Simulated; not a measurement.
# SbRhMn, PBE: a self-consistent calculation at fixed positions

Program: an electronic-structure code (development build), plane waves with its own PAW datasets. The cell is disordered. It was generated, and needn't be a real material.

## Input

Lengths are in Å, energies in eV and positions fractional. Keys for the starting density, mixing and convergence are left out.

```yaml
crystal:
  lattice:
    - [3.57343, 0.277661, 0.083062]
    - [1.093946, 3.861431, 0.392873]
    - [-1.491208, 0.245301, 4.443398]
  atoms:
    - { symbol: Sb, position: [0.266165, 0.776593, 0.210158] }
    - { symbol: Rh, position: [0.646163, 0.632879, 0.818659] }
    - { symbol: Mn, position: [0.101557, 0.298966, 0.508629] }
kpoints:
  mp_grid: { grid: [6, 5, 4], shift: [0.5, 0.5, 0.5] }
magnetization:
  spin_polarized: false
scf:
  occupations: { method: cold, width: 0.1931 }
  lower_state_search: "off"
hamiltonian:
  pseudopotentials: { kind: paw }
  xc: pbe
basis:
  ecutwfc: 420
```

## Result

- Free energy: -16784.4211 eV per cell, -5594.8070 eV per atom (its zero depends on the PAW datasets)
- Energy extrapolated to zero smearing: -16784.4201 eV per cell
- Valence electrons: 47
- k-points at the start of the run: 60
- Spin: not polarised

Electrons near each atom are the smooth valence density's integral over a sphere (radii in Å: Sb 1.40, Rh 1.40, Mn 1.40). The spheres may overlap, only waves up to 11 Å⁻¹ are summed, and the values aren't ionic charges.

| Atom | Electrons |
|---|---|
| Sb 1 | 13.25 |
| Rh 2 | 16.21 |
| Mn 3 | 14.33 |

Long-wave Fourier components of the smooth valence density, as its integral over the cell times exp(-iG·r), in electrons:

| h k l | d, Å | Re | Im |
|---|---|---|---|
| 0 0 1 | 4.421 | -3.93 | 1.97 |
| 0 1 0 | 3.724 | -10.2 | 8.35 |
| 1 0 0 | 3.173 | 0.86 | -6.72 |
| 0 1 1 | 3.131 | 2.25 | 7.40 |
| 1 0 -1 | 3.112 | 4.86 | 12.5 |
| 1 1 0 | 3.056 | -1.83 | -19.2 |
| 1 1 -1 | 2.750 | 2.15 | 10.8 |
| 0 1 -1 | 2.631 | -1.02 | 21.0 |
| 1 1 1 | 2.330 | 13.8 | -6.98 |
| 1 0 1 | 2.249 | -20.9 | 2.60 |
| 0 0 2 | 2.211 | -2.56 | 1.84 |
| 1 0 -2 | 2.185 | 18.1 | 0.75 |
| 1 -1 -1 | 2.139 | -0.82 | -20.8 |
| 0 1 2 | 2.066 | -2.05 | -19.7 |

This state isn't known to be the ground state.
